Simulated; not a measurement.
# Ag2Fe2Se4, a composed functional: a self-consistent calculation at fixed positions

Program: an electronic-structure code (development build), plane waves with its own PAW datasets. The cell is a known structure type with other elements put in, at an estimated volume. It was generated, and needn't be a real material. It carries a charge of -2 e.

## Input

Lengths are in Å, energies in eV and positions fractional. Keys for the starting density, mixing and convergence are left out.

```yaml
crystal:
  lattice:
    - [0.0, 5.61525, 0.0]
    - [5.61525, 0.0, 0.0]
    - [2.807625, 2.807625, -5.601669]
  atoms:
    - { symbol: Ag, position: [0.0, 0.0, 0.0] }
    - { symbol: Ag, position: [0.75, 0.25, 0.5] }
    - { symbol: Fe, position: [0.5, 0.5, 0.0] }
    - { symbol: Fe, position: [0.25, 0.75, 0.5] }
    - { symbol: Se, position: [0.375, 0.4107, 0.75] }
    - { symbol: Se, position: [0.5893, 0.125, 0.25] }
    - { symbol: Se, position: [0.875, 0.8393, 0.75] }
    - { symbol: Se, position: [0.1607, 0.625, 0.25] }
kpoints:
  mp_grid: { grid: [4, 4, 3], shift: [0.5, 0.5, 0.5] }
magnetization:
  spin_polarized: false
scf:
  occupations: { method: fermi_dirac }
  lower_state_search: "off"
hamiltonian:
  pseudopotentials: { kind: paw }
  xc: { exchange: { rpw86: 0.32, pbe: 0.68 }, correlation: pbesol }
total_charge: -2
basis:
  ecutwfc: 420
```

## Result

- Free energy: -46139.4605 eV per cell, -5767.4326 eV per atom (its zero depends on the PAW datasets)
- Energy extrapolated to zero smearing: -46139.3013 eV per cell
- Valence electrons: 136
- k-points at the start of the run: 16
- Spin: not polarised

Electrons near each atom are the smooth valence density's integral over a sphere (radii in Å: Ag 1.40, Fe 1.40, Se 1.40). The spheres may overlap, only waves up to 11 Å⁻¹ are summed, and the values aren't ionic charges.

| Atom | Electrons |
|---|---|
| Ag 1 | 18.32 |
| Ag 2 | 18.32 |
| Fe 3 | 16.03 |
| Fe 4 | 16.03 |
| Se 5 | 15.36 |
| Se 6 | 15.36 |
| Se 7 | 15.36 |
| Se 8 | 15.36 |

Long-wave Fourier components of the smooth valence density, as the integral over the cell of the density times exp(-iG·r), in electrons:

| h k l | d, Å | Re | Im |
|---|---|---|---|
| 0 1 0 | 5.020 | -2.16 | 2.17 |
| 0 1 1 | 5.020 | -2.16 | -2.17 |
| 1 0 0 | 5.020 | -2.17 | -2.16 |
| 1 0 1 | 5.020 | -2.17 | 2.16 |
| 1 1 0 | 3.239 | 50.6 | 44.5 |
| 1 1 2 | 3.239 | 50.6 | -44.5 |
| 1 -1 1 | 3.239 | 50.6 | 44.5 |
| 1 -1 -1 | 3.239 | 50.6 | -44.5 |
| 0 1 2 | 3.110 | 4.77 | -4.77 |
| 0 1 -1 | 3.110 | 4.77 | 4.77 |
| 1 0 2 | 3.110 | 4.77 | 4.77 |
| 1 0 -1 | 3.110 | 4.77 | -4.77 |
| 0 2 1 | 2.808 | 6.51 | 0.00 |
| 2 0 1 | 2.808 | 6.51 | 0.00 |

This state isn't known to be the ground state. Spin polarisation was switched off, and a magnetic state may lie much lower.
